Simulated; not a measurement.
# In3Au2Ca2, a composed functional: a self-consistent calculation at fixed positions

Program: an electronic-structure code (development build), plane waves with its own PAW datasets. The cell is a crystal's, with a point defect. It was generated, and needn't be a real material.

## Input

Lengths are in Å, energies in eV and positions fractional. Keys for the starting density, mixing and convergence are left out.

```yaml
crystal:
  lattice:
    - [4.436609, 0.009742, -0.004236]
    - [2.206832, -5.200968, 0.00364]
    - [0.007051, 0.008139, -7.367291]
  atoms:
    - { symbol: In, position: [0.393213, 0.273627, 0.011121] }
    - { symbol: In, position: [0.599025, 0.793742, 0.468902] }
    - { symbol: In, position: [0.727556, 0.705195, 0.044735] }
    - { symbol: Au, position: [0.821974, 0.429918, 0.704333] }
    - { symbol: Au, position: [0.267241, 0.581702, 0.270566] }
    - { symbol: Ca, position: [0.124378, 0.77533, 0.737654] }
    - { symbol: Ca, position: [0.863563, 0.128793, 0.278298] }
kpoints:
  mp_grid: { grid: [5, 4, 3], shift: [0.0, 0.0, 0.5] }
magnetization:
  spin_polarized: false
scf:
  occupations: { method: fermi_dirac }
  lower_state_search: "off"
hamiltonian:
  pseudopotentials: { kind: paw }
  xc: { exchange: { b88: 0.74, slater: 0.26 }, correlation: pbe }
basis:
  ecutwfc: 420
```

## Result

- Free energy: -46454.9442 eV per cell, -6636.4206 eV per atom (its zero depends on the PAW datasets)
- Energy extrapolated to zero smearing: -46454.8789 eV per cell
- Valence electrons: 97
- k-points at the start of the run: 31
- Spin: not polarised

Electrons near each atom are the smooth valence density's integral over a sphere (radii in Å: In 1.40, Au 1.40, Ca 1.40). The spheres may overlap, only waves up to 11 Å⁻¹ are summed, and the values aren't ionic charges.

| Atom | Electrons |
|---|---|
| In 1 | 11.63 |
| In 2 | 11.68 |
| In 3 | 11.57 |
| Au 4 | 17.87 |
| Au 5 | 18.03 |
| Ca 6 | 8.55 |
| Ca 7 | 8.58 |

Long-wave Fourier components of the smooth valence density, as its integral over the cell times exp(-iG·r), in electrons:

| h k l | d, Å | Re | Im |
|---|---|---|---|
| 0 0 1 | 7.367 | 1.92 | -6.76 |
| 0 1 0 | 5.206 | -23.4 | 13.0 |
| 0 1 -1 | 4.256 | -6.93 | -5.00 |
| 0 1 1 | 4.247 | 2.81 | -12.0 |
| 1 0 0 | 4.088 | -2.23 | 8.00 |
| 1 1 0 | 4.075 | 0.04 | 0.25 |
| 0 0 2 | 3.684 | -12.8 | -5.30 |
| 1 0 1 | 3.579 | -16.2 | 5.40 |
| 1 0 -1 | 3.571 | 9.00 | -13.8 |
| 1 1 1 | 3.567 | 11.0 | 6.10 |
| 1 1 -1 | 3.564 | -26.4 | 16.7 |
| 0 1 -2 | 3.010 | 15.2 | -4.05 |
| 0 1 2 | 3.004 | 11.4 | 8.85 |
| 1 0 2 | 2.740 | -13.4 | 4.41 |

This state isn't known to be the ground state.
